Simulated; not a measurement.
# SnHgK2Se4, r2SCAN: a self-consistent calculation at fixed positions

Program: an electronic-structure code (development build), plane waves with its own PAW datasets. The cell is a known structure type with other elements put in, at an estimated volume, with no exact symmetry. It was generated, and needn't be a real material.

## Input

Lengths are in Å, energies in eV and positions fractional. Keys for the starting density, mixing and convergence are left out.

```yaml
crystal:
  lattice:
    - [-4.17936776, 4.0294711, 3.442863]
    - [4.17102506, -4.00923553, 3.40968528]
    - [4.01875488, 3.84862265, -3.41937042]
  atoms:
    - { symbol: Sn, position: [0.506397, 0.512889, 0.010772] }
    - { symbol: Hg, position: [0.000642, 0.986538, 0.993537] }
    - { symbol: K, position: [0.493495, 0.005877, 0.507948] }
    - { symbol: K, position: [0.006518, 0.509738, 0.505335] }
    - { symbol: Se, position: [0.568681, 0.558555, 0.656347] }
    - { symbol: Se, position: [0.430405, 0.084773, 0.998091] }
    - { symbol: Se, position: [0.902927, 0.905813, 0.344262] }
    - { symbol: Se, position: [0.110338, 0.442925, 0.001828] }
kpoints:
  mp_grid: { grid: [4, 4, 3], shift: [0.0, 0.0, 0.5] }
magnetization:
  spin_polarized: false
scf:
  occupations: { method: fermi_dirac }
  lower_state_search: "off"
hamiltonian:
  pseudopotentials: { kind: paw }
  xc: r2scan
basis:
  ecutwfc: 500
```

## Result

- Free energy: -44870.6235 eV per cell, -5608.8279 eV per atom (its zero depends on the PAW datasets)
- Energy extrapolated to zero smearing: -44870.6235 eV per cell
- Valence electrons: 116
- k-points at the start of the run: 26
- Spin: not polarised

Electrons near each atom are the smooth valence density's integral over a sphere (radii in Å: Sn 1.40, Hg 1.40, K 1.40, Se 1.40). The spheres may overlap, only waves up to 11 Å⁻¹ are summed, and the values aren't ionic charges.

| Atom | Electrons |
|---|---|
| Sn 1 | 12.36 |
| Hg 2 | 18.62 |
| K 3 | 7.82 |
| K 4 | 7.83 |
| Se 5 | 15.10 |
| Se 6 | 15.04 |
| Se 7 | 15.13 |
| Se 8 | 15.10 |

Long-wave Fourier components of the smooth valence density, as its integral over the cell times exp(-iG·r), in electrons:

| h k l | d, Å | Re | Im |
|---|---|---|---|
| 1 -1 0 | 5.791 | 27.6 | -1.81 |
| 0 0 1 | 5.564 | 26.7 | 0.57 |
| 1 0 -1 | 5.260 | 2.59 | -2.61 |
| 0 1 0 | 5.248 | 3.14 | 3.32 |
| 1 0 0 | 5.184 | 2.49 | -1.21 |
| 0 1 -1 | 5.154 | 3.01 | 1.62 |
| 1 -1 -1 | 4.092 | 8.51 | 1.14 |
| 1 -1 1 | 3.937 | 10.7 | -0.02 |
| 1 1 -1 | 3.426 | -12.4 | 0.24 |
| 2 -1 -1 | 3.257 | 7.93 | 28.9 |
| 1 -2 0 | 3.244 | 4.30 | -36.0 |
| 2 -1 0 | 3.198 | 7.59 | 34.0 |
| 1 -2 1 | 3.182 | 3.94 | -36.2 |
| 0 1 1 | 3.169 | 6.24 | -29.0 |

This state isn't known to be the ground state.
